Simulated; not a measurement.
# KAs2Li, r2SCAN: a self-consistent calculation at fixed positions

Program: an electronic-structure code (development build), plane waves with its own PAW datasets. The cell is a known structure type with other elements put in, at an estimated volume, with no exact symmetry. It was generated, and needn't be a real material.

## Input

Lengths are in Å, energies in eV and positions fractional. Keys for the starting density, mixing and convergence are left out.

```yaml
crystal:
  lattice:
    - [-0.07383695, 3.38446075, 3.36208804]
    - [3.44394807, -0.06901528, 3.35726638]
    - [3.57137217, 3.50706418, -0.19643938]
  atoms:
    - { symbol: K, position: [0.448943, 0.480709, 0.525108] }
    - { symbol: As, position: [0.292807, 0.270114, 0.191976] }
    - { symbol: As, position: [0.703591, 0.765435, 0.78519] }
    - { symbol: Li, position: [0.953215, 0.980821, 0.98067] }
kpoints:
  mp_grid: { grid: [5, 5, 4], shift: [0.0, 0.5, 0.0] }
magnetization:
  spin_polarized: false
scf:
  occupations: { method: fermi_dirac }
  lower_state_search: "off"
hamiltonian:
  pseudopotentials: { kind: paw }
  xc: r2scan
basis:
  ecutwfc: 500
```

## Result

- Free energy: -11476.4001 eV per cell, -2869.1000 eV per atom (its zero depends on the PAW datasets)
- Energy extrapolated to zero smearing: -11476.3597 eV per cell
- Valence electrons: 42
- k-points at the start of the run: 51
- Spin: not polarised

Electrons near each atom are the smooth valence density's integral over a sphere (radii in Å: K 1.40, As 1.40, Li 1.40). The spheres may overlap, only waves up to 11 Å⁻¹ are summed, and the values aren't ionic charges.

| Atom | Electrons |
|---|---|
| K 1 | 8.04 |
| As 2 | 13.82 |
| As 3 | 13.82 |
| Li 4 | 2.61 |

Long-wave Fourier components of the smooth valence density, as its integral over the cell times exp(-iG·r), in electrons:

| h k l | d, Å | Re | Im |
|---|---|---|---|
| 0 0 1 | 4.206 | 2.71 | 1.79 |
| 1 0 0 | 4.012 | -10.4 | -1.41 |
| 0 1 0 | 4.009 | -4.44 | -0.45 |
| 1 1 1 | 3.901 | -4.07 | -0.62 |
| 0 1 1 | 3.540 | -13.6 | 1.13 |
| 1 0 1 | 3.476 | -14.4 | -0.08 |
| 1 1 0 | 3.450 | -13.9 | 5.33 |
| 1 0 -1 | 2.544 | 20.3 | 1.34 |
| 0 1 -1 | 2.518 | 22.2 | -1.92 |
| 1 1 2 | 2.496 | 22.1 | 2.25 |
| 1 -1 0 | 2.464 | 22.1 | 3.13 |
| 1 2 1 | 2.403 | 21.7 | 0.17 |
| 2 1 1 | 2.384 | 20.3 | 3.12 |
| 0 1 2 | 2.180 | -10.3 | 0.93 |

This state isn't known to be the ground state.
